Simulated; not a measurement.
# O8Ge2Cs3Na, a composed functional: a self-consistent calculation at fixed positions

Program: an electronic-structure code (development build), plane waves with its own PAW datasets. The cell is a known structure type with other elements put in, then strained and with its atoms displaced. It was generated, and needn't be a real material.

## Input

Lengths are in Å, energies in eV and positions fractional. Keys for the starting density, mixing and convergence are left out.

```yaml
crystal:
  lattice:
    - [6.320129, -0.020536, 0.018225]
    - [-3.177849, 5.56936, 0.086301]
    - [0.023406, 0.141489, 8.372669]
  atoms:
    - { symbol: O, position: [0.18696, 0.789414, 0.285612] }
    - { symbol: O, position: [0.139676, 0.363094, 0.293223] }
    - { symbol: O, position: [0.65735, 0.81435, 0.31056] }
    - { symbol: O, position: [0.826437, 0.159675, 0.691376] }
    - { symbol: O, position: [0.383317, 0.210028, 0.679589] }
    - { symbol: O, position: [0.796825, 0.626879, 0.708023] }
    - { symbol: O, position: [0.348707, 0.673136, 0.008089] }
    - { symbol: O, position: [0.652624, 0.340373, 0.972954] }
    - { symbol: Ge, position: [0.333339, 0.657987, 0.212841] }
    - { symbol: Ge, position: [0.683068, 0.355796, 0.770399] }
    - { symbol: Cs, position: [0.331416, 0.653235, 0.649429] }
    - { symbol: Cs, position: [0.672427, 0.344152, 0.313411] }
    - { symbol: Na, position: [0.982043, 0.003191, 0.501106] }
    - { symbol: Cs, position: [0.009632, 0.997998, 0.994317] }
kpoints:
  mp_grid: { grid: [4, 3, 2], shift: [0.5, 0.0, 0.0] }
magnetization:
  spin_polarized: false
scf:
  occupations: { method: fermi_dirac }
  lower_state_search: "off"
hamiltonian:
  pseudopotentials: { kind: paw }
  xc: { exchange: slater, correlation: lyp }
basis:
  ecutwfc: 420
```

## Result

- Free energy: -30505.7878 eV per cell, -2178.9848 eV per atom (its zero depends on the PAW datasets)
- Energy extrapolated to zero smearing: -30505.4079 eV per cell
- Valence electrons: 112
- k-points at the start of the run: 12
- Spin: not polarised

Electrons near each atom are the smooth valence density's integral over a sphere (radii in Å: O 0.95, Ge 1.40, Cs 1.40, Na 1.40). The spheres may overlap, only waves up to 11 Å⁻¹ are summed, and the values aren't ionic charges.

| Atom | Electrons |
|---|---|
| O 1 | 5.61 |
| O 2 | 5.50 |
| O 3 | 5.39 |
| O 4 | 5.38 |
| O 5 | 5.45 |
| O 6 | 5.71 |
| O 7 | 5.52 |
| O 8 | 5.54 |
| Ge 9 | 15.06 |
| Ge 10 | 15.23 |
| Cs 11 | 6.65 |
| Cs 12 | 6.65 |
| Na 13 | 8.25 |
| Cs 14 | 6.63 |

Long-wave Fourier components of the smooth valence density, as its integral over the cell times exp(-iG·r), in electrons:

| h k l | d, Å | Re | Im |
|---|---|---|---|
| 0 0 1 | 8.369 | -3.18 | 0.03 |
| 0 1 0 | 5.557 | -12.1 | 0.94 |
| 1 -1 0 | 5.509 | -5.20 | 2.44 |
| 1 0 0 | 5.478 | -6.51 | 2.98 |
| 0 1 1 | 4.704 | 14.8 | 1.30 |
| 1 0 1 | 4.630 | -31.1 | -3.61 |
| 1 -1 -1 | 4.627 | -30.5 | -5.36 |
| 1 -1 1 | 4.577 | 16.0 | 0.83 |
| 0 1 -1 | 4.558 | -30.0 | 2.00 |
| 1 0 -1 | 4.538 | 15.8 | -0.81 |
| 0 0 2 | 4.184 | -27.6 | -3.48 |
| 0 1 2 | 3.399 | 24.6 | 0.56 |
| 1 0 2 | 3.361 | 2.84 | -0.56 |
| 1 -1 -2 | 3.351 | 9.00 | 1.33 |

This state isn't known to be the ground state.
